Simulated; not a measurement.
# Pb2Ni3S2AlAsO4, PBEsol: a self-consistent calculation at fixed positions

Program: an electronic-structure code (development build), plane waves with its own PAW datasets. The cell is a stack of two films. It was generated, and needn't be a real material.

## Input

Lengths are in Å, energies in eV and positions fractional. Keys for the starting density, mixing and convergence are left out.

```yaml
crystal:
  lattice:
    - [5.301046, -0.101547, 0.14967]
    - [-2.509704, -4.485352, 0.108788]
    - [0.257194, -0.359124, 8.531785]
  atoms:
    - { symbol: Pb, position: [0.765126, 0.385501, 0.115442] }
    - { symbol: Pb, position: [0.134775, 0.012829, 0.370039] }
    - { symbol: Ni, position: [0.070745, 0.496871, 0.380322], spin: 2.0 }
    - { symbol: Ni, position: [0.247213, 0.81008, 0.097577], spin: 2.0 }
    - { symbol: Ni, position: [0.217022, 0.324762, 0.119951], spin: 2.0 }
    - { symbol: S, position: [0.534484, 0.694871, 0.251631] }
    - { symbol: S, position: [0.687618, 0.330036, 0.497785] }
    - { symbol: Al, position: [0.739804, 0.416771, 0.812338] }
    - { symbol: As, position: [0.056287, 0.096971, 0.720139] }
    - { symbol: O, position: [0.01285, 0.748857, 0.959898] }
    - { symbol: O, position: [0.32194, 0.344491, 0.899626] }
    - { symbol: O, position: [0.636743, 0.016409, 0.771615] }
    - { symbol: O, position: [0.032882, 0.703062, 0.66254] }
kpoints:
  mp_grid: { grid: [4, 4, 2], shift: [0.5, 0.0, 0.0] }
magnetization:
  spin_polarized: true
scf:
  occupations: { method: fermi_dirac }
hamiltonian:
  pseudopotentials: { kind: paw }
  xc: pbesol
basis:
  ecutwfc: 420
```

## Result

- Free energy: -50269.6106 eV per cell, -3866.8931 eV per atom (its zero depends on the PAW datasets)
- Energy extrapolated to zero smearing: -50269.4847 eV per cell
- Valence electrons: 136
- k-points at the start of the run: 16
- Spin: collinear, with every site's spin moment under 0.01 μB

Electrons near each atom are the smooth valence density's integral over a sphere (radii in Å: Pb 1.40, Ni 1.38, S 1.32, Al 1.40, As 1.40, O 0.95). The spheres may overlap, only waves up to 11 Å⁻¹ are summed, and the values aren't ionic charges.

| Atom | Electrons |
|---|---|
| Pb 1 | 12.38 |
| Pb 2 | 12.14 |
| Ni 3 | 18.10 |
| Ni 4 | 18.41 |
| Ni 5 | 18.05 |
| S 6 | 5.39 |
| S 7 | 5.42 |
| Al 8 | 2.56 |
| As 9 | 13.78 |
| O 10 | 5.74 |
| O 11 | 5.53 |
| O 12 | 5.50 |
| O 13 | 5.55 |

Long-wave Fourier components of the smooth valence density, as its integral over the cell times exp(-iG·r), in electrons:

| h k l | d, Å | Re | Im |
|---|---|---|---|
| 0 0 1 | 8.501 | 15.8 | -25.2 |
| 1 0 0 | 4.661 | 36.0 | -35.9 |
| 0 1 0 | 4.521 | -8.41 | -9.12 |
| 1 -1 0 | 4.476 | -7.38 | -6.46 |
| 1 0 1 | 4.252 | -30.8 | -13.7 |
| 0 0 2 | 4.250 | -5.32 | -13.6 |
| 0 1 1 | 4.132 | -0.54 | 22.7 |
| 1 -1 1 | 3.971 | 2.65 | 11.7 |
| 1 -1 -1 | 3.949 | 0.87 | -17.0 |
| 1 0 -1 | 3.940 | 6.79 | -10.0 |
| 0 1 -1 | 3.865 | -3.82 | -20.4 |
| 1 0 2 | 3.292 | -8.63 | 1.87 |
| 0 1 2 | 3.229 | -14.4 | 2.57 |
| 1 -1 2 | 3.092 | -16.2 | -11.2 |

This state isn't known to be the ground state.
